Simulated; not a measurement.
# CdK4P2, r2SCAN: a self-consistent calculation at fixed positions

Program: an electronic-structure code (development build), plane waves with its own PAW datasets. The cell is a known structure type with other elements put in, at an estimated volume, with no exact symmetry. It was generated, and needn't be a real material.

## Input

Lengths are in Å, energies in eV and positions fractional. Keys for the starting density, mixing and convergence are left out.

```yaml
crystal:
  lattice:
    - [2.9915711, 5.56366837, -0.08868806]
    - [-3.22560189, 5.69878546, -0.00760744]
    - [-3.27596669, 1.85660591, 10.52859516]
  atoms:
    - { symbol: Cd, position: [0.021895, 0.036688, 0.014316] }
    - { symbol: K, position: [0.378299, 0.220319, 0.178827] }
    - { symbol: K, position: [0.624555, 0.796469, 0.831558] }
    - { symbol: P, position: [0.101064, 0.772519, 0.259118] }
    - { symbol: P, position: [0.891923, 0.233241, 0.721989] }
    - { symbol: K, position: [0.20133, 0.592336, 0.641825] }
    - { symbol: K, position: [0.790599, 0.393735, 0.399975] }
kpoints:
  mp_grid: { grid: [4, 4, 2], shift: [0.5, 0.5, 0.0] }
magnetization:
  spin_polarized: false
scf:
  occupations: { method: fermi_dirac }
  lower_state_search: "off"
hamiltonian:
  pseudopotentials: { kind: paw }
  xc: r2scan
basis:
  ecutwfc: 500
```

## Result

- Free energy: -15957.4452 eV per cell, -2279.6350 eV per atom (its zero depends on the PAW datasets)
- Energy extrapolated to zero smearing: -15957.4370 eV per cell
- Valence electrons: 66
- k-points at the start of the run: 16
- Spin: not polarised

Electrons near each atom are the smooth valence density's integral over a sphere (radii in Å: Cd 1.40, K 1.40, P 1.39). The spheres may overlap, only waves up to 11 Å⁻¹ are summed, and the values aren't ionic charges.

| Atom | Electrons |
|---|---|
| Cd 1 | 18.59 |
| K 2 | 7.79 |
| K 3 | 7.78 |
| P 4 | 4.10 |
| P 5 | 4.04 |
| K 6 | 7.79 |
| K 7 | 7.79 |

Long-wave Fourier components of the smooth valence density, as the integral over the cell of the density times exp(-iG·r), in electrons:

| h k l | d, Å | Re | Im |
|---|---|---|---|
| 0 0 1 | 10.500 | 13.7 | -0.43 |
| 1 1 0 | 5.556 | 14.8 | -5.25 |
| 0 1 1 | 5.469 | 16.4 | -4.51 |
| 1 1 1 | 5.269 | 8.93 | -6.64 |
| 0 0 2 | 5.250 | 1.74 | -3.73 |
| 1 0 0 | 5.241 | 17.1 | -2.03 |
| 0 1 0 | 5.202 | 9.69 | -4.60 |
| 1 0 -1 | 5.107 | 13.2 | -2.75 |
| 1 1 -1 | 4.617 | 4.24 | -2.81 |
| 0 1 2 | 4.561 | 7.54 | -6.88 |
| 1 0 1 | 4.359 | 4.94 | -4.12 |
| 1 1 2 | 4.160 | 31.8 | -12.7 |
| 1 0 -2 | 4.138 | 34.5 | 5.39 |
| 0 1 -1 | 4.131 | 34.1 | 0.16 |

This state isn't known to be the ground state.
